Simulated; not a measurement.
# Ta3S, PBE: a self-consistent calculation at fixed positions

Program: an electronic-structure code (development build), plane waves with its own PAW datasets. The system is an isolated atom, molecule or cluster in a periodic box.

## Input

Lengths are in Å, energies in eV and positions fractional. Keys for the starting density, mixing and convergence are left out.

```yaml
crystal:
  lattice:
    - [14.933308, 0.0, 0.0]
    - [0.0, 14.933308, 0.0]
    - [0.0, 0.0, 14.933308]
  atoms:
    - { symbol: Ta, position: [0.390299972, 0.43667727, 0.613292217] }
    - { symbol: Ta, position: [0.60967809, 0.43667727, 0.613292217] }
    - { symbol: Ta, position: [0.499989031, 0.626664459, 0.613292217] }
    - { symbol: S, position: [0.5, 0.5, 0.5] }
kpoints:
  mp_grid: { grid: [1, 1, 1], shift: [0.0, 0.0, 0.0] }
magnetization:
  spin_polarized: false
scf:
  occupations: { method: fermi_dirac }
  lower_state_search: "off"
hamiltonian:
  pseudopotentials: { kind: paw }
  xc: pbe
basis:
  ecutwfc: 420
```

## Result

- Free energy: -30682.4357 eV per cell, -7670.6089 eV per atom (its zero depends on the PAW datasets)
- Energy extrapolated to zero smearing: -30682.2836 eV per cell
- Valence electrons: 45
- k-points at the start of the run: 1
- Spin: not polarised

Electrons near each atom are the smooth valence density's integral over a sphere (radii in Å: Ta 1.40, S 1.32). The spheres may overlap, only waves up to 11 Å⁻¹ are summed, and the values aren't ionic charges.

| Atom | Electrons |
|---|---|
| Ta 1 | 10.76 |
| Ta 2 | 10.76 |
| Ta 3 | 10.76 |
| S 4 | 5.31 |

Long-wave Fourier components of the smooth valence density, as its integral over the cell times exp(-iG·r), in electrons:

| h k l | d, Å | Re | Im |
|---|---|---|---|
| 0 0 1 | 14.933 | -34.3 | 24.5 |
| 0 1 0 | 14.933 | -37.8 | -0.72 |
| 1 0 0 | 14.933 | -37.8 | 0.00 |
| 0 1 1 | 10.559 | 29.4 | -19.6 |
| 0 1 -1 | 10.559 | 28.6 | 20.7 |
| 1 0 1 | 10.559 | 29.0 | -20.2 |
| 1 0 -1 | 10.559 | 29.0 | 20.2 |
| 1 1 0 | 10.559 | 31.5 | -1.34 |
| 1 -1 0 | 10.559 | 31.5 | 1.34 |
| 1 1 1 | 8.622 | -23.5 | 17.3 |
| 1 1 -1 | 8.622 | -25.2 | -15.4 |
| 1 -1 1 | 8.622 | -25.2 | 15.4 |
| 1 -1 -1 | 8.622 | -23.5 | -17.3 |
| 0 0 2 | 7.467 | 10.3 | -33.5 |

This state isn't known to be the ground state.
